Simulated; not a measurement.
# O4I2Bi2Ba2, PBE: a self-consistent calculation at fixed positions

Program: an electronic-structure code (development build), plane waves with its own PAW datasets. The cell is a slab in vacuum. It was generated, and needn't be a real material.

## Input

Lengths are in Å, energies in eV and positions fractional. Keys for the starting density, mixing and convergence are left out.

```yaml
crystal:
  lattice:
    - [5.718679, 0.0, 0.0]
    - [0.159403, 5.857221, 0.0]
    - [0.0, 0.0, 14.633684]
  atoms:
    - { symbol: O, position: [0.018047, 0.423594, 0.170291] }
    - { symbol: O, position: [0.530712, 0.959962, 0.164314] }
    - { symbol: O, position: [0.011374, 0.9589, 0.161743] }
    - { symbol: O, position: [0.495168, 0.451161, 0.164149] }
    - { symbol: I, position: [0.76899, 0.23694, 0.407232] }
    - { symbol: I, position: [0.271449, 0.707779, 0.403057] }
    - { symbol: Bi, position: [0.75076, 0.190608, 0.091806] }
    - { symbol: Bi, position: [0.266483, 0.215525, 0.230548] }
    - { symbol: Ba, position: [0.741737, 0.696489, 0.273261] }
    - { symbol: Ba, position: [0.27651, 0.657393, 0.062022] }
kpoints:
  mp_grid: { grid: [3, 3, 1], shift: [0.0, 0.5, 0.0] }
magnetization:
  spin_polarized: false
scf:
  occupations: { method: fermi_dirac }
  lower_state_search: "off"
hamiltonian:
  pseudopotentials: { kind: paw }
  xc: pbe
basis:
  ecutwfc: 420
```

## Result

- Free energy: -53992.4260 eV per cell, -5399.2426 eV per atom (its zero depends on the PAW datasets)
- Energy extrapolated to zero smearing: -53992.3732 eV per cell
- Valence electrons: 108
- k-points at the start of the run: 5
- Spin: not polarised

Electrons near each atom are the smooth valence density's integral over a sphere (radii in Å: O 0.95, I 1.40, Bi 1.40, Ba 1.40). The spheres may overlap, only waves up to 11 Å⁻¹ are summed, and the values aren't ionic charges.

| Atom | Electrons |
|---|---|
| O 1 | 5.68 |
| O 2 | 5.64 |
| O 3 | 5.58 |
| O 4 | 5.71 |
| I 5 | 15.09 |
| I 6 | 15.09 |
| Bi 7 | 12.77 |
| Bi 8 | 12.85 |
| Ba 9 | 7.43 |
| Ba 10 | 7.47 |

Long-wave Fourier components of the smooth valence density, as the integral over the cell of the density times exp(-iG·r), in electrons:

| h k l | d, Å | Re | Im |
|---|---|---|---|
| 0 0 1 | 14.634 | 5.47 | -74.5 |
| 0 0 2 | 7.317 | -9.22 | -10.3 |
| 0 1 0 | 5.857 | -1.28 | -12.4 |
| 1 0 0 | 5.717 | -2.84 | 0.20 |
| 0 1 1 | 5.438 | -6.61 | -6.33 |
| 0 1 -1 | 5.438 | 13.5 | -6.30 |
| 1 0 1 | 5.325 | -2.41 | 3.04 |
| 1 0 -1 | 5.325 | 0.47 | -0.89 |
| 0 0 3 | 4.878 | -16.7 | -28.4 |
| 0 1 2 | 4.573 | -12.4 | -1.11 |
| 0 1 -2 | 4.573 | 9.13 | 9.68 |
| 1 0 2 | 4.505 | 2.03 | 6.37 |
| 1 0 -2 | 4.505 | -1.09 | 5.10 |
| 1 1 0 | 4.148 | 24.7 | 4.36 |

This state isn't known to be the ground state.
